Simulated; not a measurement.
# Sb4In4, PBEsol: a self-consistent calculation at fixed positions

Program: an electronic-structure code (development build), plane waves with its own PAW datasets. The cell is a crystal's, with a point defect. It was generated, and needn't be a real material.

## Input

Lengths are in Å, energies in eV and positions fractional. Keys for the starting density, mixing and convergence are left out.

```yaml
crystal:
  lattice:
    - [-3.232316, 3.439114, 6.671774]
    - [3.233036, -3.391963, 6.648559]
    - [3.087515, 3.270377, 0.011968]
  atoms:
    - { symbol: Sb, position: [0.113502, 0.162974, 0.447939] }
    - { symbol: Sb, position: [0.156443, 0.596725, 0.950201] }
    - { symbol: Sb, position: [0.625954, 0.108128, 0.011554] }
    - { symbol: In, position: [0.617637, 0.595898, 0.486789] }
    - { symbol: In, position: [0.989531, 0.950115, 0.007454] }
    - { symbol: Sb, position: [0.009563, 0.499418, 0.485779] }
    - { symbol: In, position: [0.460999, 0.032234, 0.524956] }
    - { symbol: In, position: [0.489585, 0.494658, 0.000413] }
kpoints:
  mp_grid: { grid: [3, 3, 4], shift: [0.0, 0.0, 0.5] }
magnetization:
  spin_polarized: false
scf:
  occupations: { method: fermi_dirac }
  lower_state_search: "off"
hamiltonian:
  pseudopotentials: { kind: paw }
  xc: pbesol
basis:
  ecutwfc: 420
```

## Result

- Free energy: -47731.2582 eV per cell, -5966.4073 eV per atom (its zero depends on the PAW datasets)
- Energy extrapolated to zero smearing: -47731.1938 eV per cell
- Valence electrons: 112
- k-points at the start of the run: 18
- Spin: not polarised

Electrons near each atom are the smooth valence density's integral over a sphere (radii in Å: Sb 1.40, In 1.40). The spheres may overlap, only waves up to 11 Å⁻¹ are summed, and the values aren't ionic charges.

| Atom | Electrons |
|---|---|
| Sb 1 | 13.19 |
| Sb 2 | 13.27 |
| Sb 3 | 13.14 |
| In 4 | 11.46 |
| In 5 | 11.41 |
| Sb 6 | 13.23 |
| In 7 | 11.49 |
| In 8 | 11.62 |

Long-wave Fourier components of the smooth valence density, as its integral over the cell times exp(-iG·r), in electrons:

| h k l | d, Å | Re | Im |
|---|---|---|---|
| 1 0 0 | 7.692 | 1.62 | -6.23 |
| 0 1 0 | 7.658 | -5.78 | -4.96 |
| 1 1 0 | 6.660 | -3.26 | 7.70 |
| 1 -1 0 | 4.695 | -2.29 | 2.12 |
| 0 0 1 | 4.490 | 0.25 | -1.76 |
| 2 1 0 | 4.021 | -4.28 | 5.03 |
| 1 2 0 | 4.007 | -7.60 | 10.4 |
| 1 0 1 | 3.963 | -2.80 | 0.06 |
| 0 1 -1 | 3.948 | 7.98 | 9.46 |
| 2 0 0 | 3.846 | 34.7 | -34.6 |
| 0 2 0 | 3.829 | 39.4 | -35.7 |
| 0 1 1 | 3.803 | -0.94 | 4.36 |
| 1 0 -1 | 3.798 | -6.35 | 4.72 |
| 1 1 1 | 3.732 | 28.8 | 42.2 |

This state isn't known to be the ground state.
